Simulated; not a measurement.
# Cl8Nb2, BLYP: a self-consistent calculation at fixed positions

Program: an electronic-structure code (development build), plane waves with its own PAW datasets. The cell is strained, with displaced atoms. It was generated, and needn't be a real material.

## Input

Lengths are in Å, energies in eV and positions fractional. Keys for the starting density, mixing and convergence are left out.

```yaml
crystal:
  lattice:
    - [0.029713, 6.841505, 0.048208]
    - [3.940516, -3.37242, 4.433318]
    - [4.226903, 3.407868, -4.395682]
  atoms:
    - { symbol: Cl, position: [0.716087, 0.243823, 0.820214] }
    - { symbol: Cl, position: [0.310904, 0.846578, 0.165594] }
    - { symbol: Cl, position: [0.241747, 0.726805, 0.67892] }
    - { symbol: Cl, position: [0.189162, 0.225906, 0.298834] }
    - { symbol: Cl, position: [0.743335, 0.23802, 0.321104] }
    - { symbol: Cl, position: [0.787277, 0.732448, 0.637354] }
    - { symbol: Cl, position: [0.263183, 0.291332, 0.848609] }
    - { symbol: Cl, position: [0.771706, 0.777761, 0.205968] }
    - { symbol: Nb, position: [0.20571, 0.019359, 0.016654] }
    - { symbol: Nb, position: [0.782423, 0.985962, 0.020041] }
kpoints:
  mp_grid: { grid: [4, 3, 3], shift: [0.5, 0.5, 0.0] }
magnetization:
  spin_polarized: false
scf:
  occupations: { method: gaussian, width: 0.2858 }
  lower_state_search: "off"
hamiltonian:
  pseudopotentials: { kind: paw }
  xc: blyp
basis:
  ecutwfc: 420
```

## Result

- Free energy: -17815.9648 eV per cell, -1781.5965 eV per atom (its zero depends on the PAW datasets)
- Energy extrapolated to zero smearing: -17815.9293 eV per cell
- Valence electrons: 82
- k-points at the start of the run: 18
- Spin: not polarised

Electrons near each atom are the smooth valence density's integral over a sphere (radii in Å: Cl 1.28, Nb 1.40). The spheres may overlap, only waves up to 11 Å⁻¹ are summed, and the values aren't ionic charges.

| Atom | Electrons |
|---|---|
| Cl 1 | 6.15 |
| Cl 2 | 6.35 |
| Cl 3 | 6.15 |
| Cl 4 | 6.47 |
| Cl 5 | 6.24 |
| Cl 6 | 6.13 |
| Cl 7 | 6.27 |
| Cl 8 | 6.43 |
| Nb 9 | 11.82 |
| Nb 10 | 11.36 |

Long-wave Fourier components of the smooth valence density, as the integral over the cell of the density times exp(-iG·r), in electrons:

| h k l | d, Å | Re | Im |
|---|---|---|---|
| 0 0 1 | 6.084 | 20.9 | -3.92 |
| 0 1 0 | 5.938 | 23.9 | -1.21 |
| 1 0 0 | 5.456 | 5.39 | 0.70 |
| 1 -1 1 | 5.382 | 7.97 | -2.71 |
| 1 0 1 | 5.267 | 3.25 | -5.32 |
| 1 -1 0 | 5.220 | 6.23 | -0.64 |
| 0 1 -1 | 4.439 | 20.4 | 4.77 |
| 0 1 1 | 4.082 | 17.4 | -11.8 |
| 1 0 -1 | 3.426 | 0.29 | -1.72 |
| 2 -1 1 | 3.420 | -12.3 | -1.41 |
| 1 -1 2 | 3.402 | 3.99 | -1.02 |
| 1 1 0 | 3.386 | 1.15 | -0.05 |
| 1 -2 1 | 3.339 | 4.44 | 2.61 |
| 1 0 2 | 3.288 | 2.67 | -1.48 |

This state isn't known to be the ground state.
